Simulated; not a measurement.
# SbFe2Y3O6, PBE: a self-consistent calculation at fixed positions

Program: an electronic-structure code (development build), plane waves with its own PAW datasets. The cell is a slab in vacuum. It was generated, and needn't be a real material.

## Input

Lengths are in Å, energies in eV and positions fractional. Keys for the starting density, mixing and convergence are left out.

```yaml
crystal:
  lattice:
    - [8.816956, 0.0, 0.0]
    - [-1.175683, 5.783998, 0.0]
    - [0.0, 0.0, 19.46303512]
  atoms:
    - { symbol: Sb, position: [0.916896, 0.077144, 0.45624899] }
    - { symbol: Fe, position: [0.80167, 0.512987, 0.49410888] }
    - { symbol: Fe, position: [0.700354, 0.956721, 0.55378549] }
    - { symbol: "Y", position: [0.437417, 0.545934, 0.44659158] }
    - { symbol: "Y", position: [0.151936, 0.473918, 0.56327469] }
    - { symbol: "Y", position: [0.278964, 0.05911, 0.50518076] }
    - { symbol: O, position: [0.888754, 0.195638, 0.54526053] }
    - { symbol: O, position: [0.41037, 0.690725, 0.55745736] }
    - { symbol: O, position: [0.535944, 0.254029, 0.51839624] }
    - { symbol: O, position: [0.018216, 0.772333, 0.48211715] }
    - { symbol: O, position: [0.710469, 0.841467, 0.44693488] }
    - { symbol: O, position: [0.183664, 0.310368, 0.43672531] }
kpoints:
  mp_grid: { grid: [2, 3, 1], shift: [0.5, 0.0, 0.0] }
magnetization:
  spin_polarized: false
scf:
  occupations: { method: cold, width: 0.0495 }
  lower_state_search: "off"
hamiltonian:
  pseudopotentials: { kind: paw }
  xc: pbe
efield:
  axis: 3
  dipole_correction: true
  amplitude: 0.071
basis:
  ecutwfc: 420
```

## Result

- Free energy: -30389.2585 eV per cell, -2532.4382 eV per atom (its zero depends on the PAW datasets)
- Energy extrapolated to zero smearing: -30389.2592 eV per cell
- Valence electrons: 116
- k-points at the start of the run: 3
- Spin: not polarised

Electrons near each atom are the smooth valence density's integral over a sphere (radii in Å: Sb 1.40, Fe 1.40, Y 1.40, O 0.95). The spheres may overlap, only waves up to 11 Å⁻¹ are summed, and the values aren't ionic charges.

| Atom | Electrons |
|---|---|
| Sb 1 | 13.34 |
| Fe 2 | 15.02 |
| Fe 3 | 15.25 |
| Y 4 | 8.75 |
| Y 5 | 8.75 |
| Y 6 | 8.90 |
| O 7 | 5.70 |
| O 8 | 5.49 |
| O 9 | 5.46 |
| O 10 | 5.51 |
| O 11 | 5.55 |
| O 12 | 5.55 |

Long-wave Fourier components of the smooth valence density, as its integral over the cell times exp(-iG·r), in electrons:

| h k l | d, Å | Re | Im |
|---|---|---|---|
| 0 0 1 | 19.463 | -110 | 1.14 |
| 0 0 2 | 9.732 | 93.9 | -1.97 |
| 1 0 0 | 8.640 | 7.54 | 16.3 |
| 1 0 1 | 7.897 | -8.05 | -18.7 |
| 1 0 -1 | 7.897 | -6.64 | -13.6 |
| 0 0 3 | 6.488 | -70.8 | 2.28 |
| 1 0 2 | 6.461 | 8.23 | 20.6 |
| 1 0 -2 | 6.461 | 5.45 | 10.8 |
| 0 1 0 | 5.784 | 3.55 | -3.58 |
| 0 1 1 | 5.544 | -4.48 | 4.77 |
| 0 1 -1 | 5.544 | -2.37 | 2.23 |
| 1 -1 0 | 5.321 | 10.7 | 22.5 |
| 1 0 3 | 5.188 | -8.12 | -21.8 |
| 1 0 -3 | 5.188 | -4.17 | -7.55 |

This state isn't known to be the ground state.
